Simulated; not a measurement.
# Ni5Tb, PBE: a self-consistent calculation at fixed positions

Program: an electronic-structure code (development build), plane waves with its own PAW datasets. The cell is strained, with displaced atoms. It was generated, and needn't be a real material.

## Input

Lengths are in Å, energies in eV and positions fractional. Keys for the starting density, mixing and convergence are left out.

```yaml
crystal:
  lattice:
    - [5.023727, -0.030844, 0.047735]
    - [-2.538576, 4.434084, -0.074758]
    - [0.038683, -0.047621, 3.894076]
  atoms:
    - { symbol: Ni, position: [0.506427, 0.005324, 0.503454] }
    - { symbol: Ni, position: [0.501314, 0.491548, 0.505511] }
    - { symbol: Ni, position: [0.001497, 0.506521, 0.503678] }
    - { symbol: Ni, position: [0.324605, 0.666424, 0.002477] }
    - { symbol: Ni, position: [0.67344, 0.335565, 0.01104] }
    - { symbol: Tb, position: [0.003866, 0.002971, 0.989502] }
kpoints:
  mp_grid: { grid: [4, 4, 5], shift: [0.5, 0.5, 0.5] }
magnetization:
  spin_polarized: true
scf:
  occupations: { method: gaussian, width: 0.2014 }
hamiltonian:
  pseudopotentials: { kind: paw }
  xc: pbe
basis:
  ecutwfc: 420
```

## Result

- Free energy: -39144.0749 eV per cell, -6524.0125 eV per atom (its zero depends on the PAW datasets)
- Energy extrapolated to zero smearing: -39143.9550 eV per cell
- Valence electrons: 109
- k-points at the start of the run: 40
- Spin: collinear
- Total spin moment of the cell: about 7.5 μB

Electrons near each atom are the smooth valence density's integral over a sphere (radii in Å: Ni 1.38, Tb 1.40). The spheres may overlap, only waves up to 11 Å⁻¹ are summed, and the values aren't ionic charges. The spin moments are the program's own, from other spheres that don't overlap.

| Atom | Electrons | Spin moment, μB |
|---|---|---|
| Ni 1 | 17.80 | 0.38 |
| Ni 2 | 17.80 | 0.38 |
| Ni 3 | 17.83 | 0.37 |
| Ni 4 | 17.80 | 0.33 |
| Ni 5 | 17.84 | 0.34 |
| Tb 6 | 16.78 | 5.87 |

Long-wave Fourier components of the smooth valence density, as its integral over the cell times exp(-iG·r), in electrons:

| h k l | d, Å | Re | Im |
|---|---|---|---|
| 0 1 0 | 4.418 | -17.0 | -0.89 |
| 1 -1 0 | 4.389 | -17.9 | -1.64 |
| 1 0 0 | 4.344 | -15.4 | 0.17 |
| 0 0 1 | 3.893 | -1.42 | 0.82 |
| 0 1 -1 | 2.955 | 11.7 | -0.33 |
| 1 -1 1 | 2.954 | 9.85 | 2.17 |
| 1 0 1 | 2.906 | 13.0 | -0.08 |
| 1 0 -1 | 2.892 | 11.6 | -1.72 |
| 0 1 1 | 2.887 | 10.4 | 1.35 |
| 1 -1 -1 | 2.872 | 10.8 | -0.26 |
| 1 -2 0 | 2.554 | 22.4 | 2.59 |
| 1 1 0 | 2.527 | 22.2 | 1.67 |
| 2 -1 0 | 2.511 | 22.0 | 0.17 |
| 0 2 0 | 2.209 | 31.3 | -0.67 |

This state isn't known to be the ground state. An open f shell has many self-consistent states, and a run often ends in a higher one.
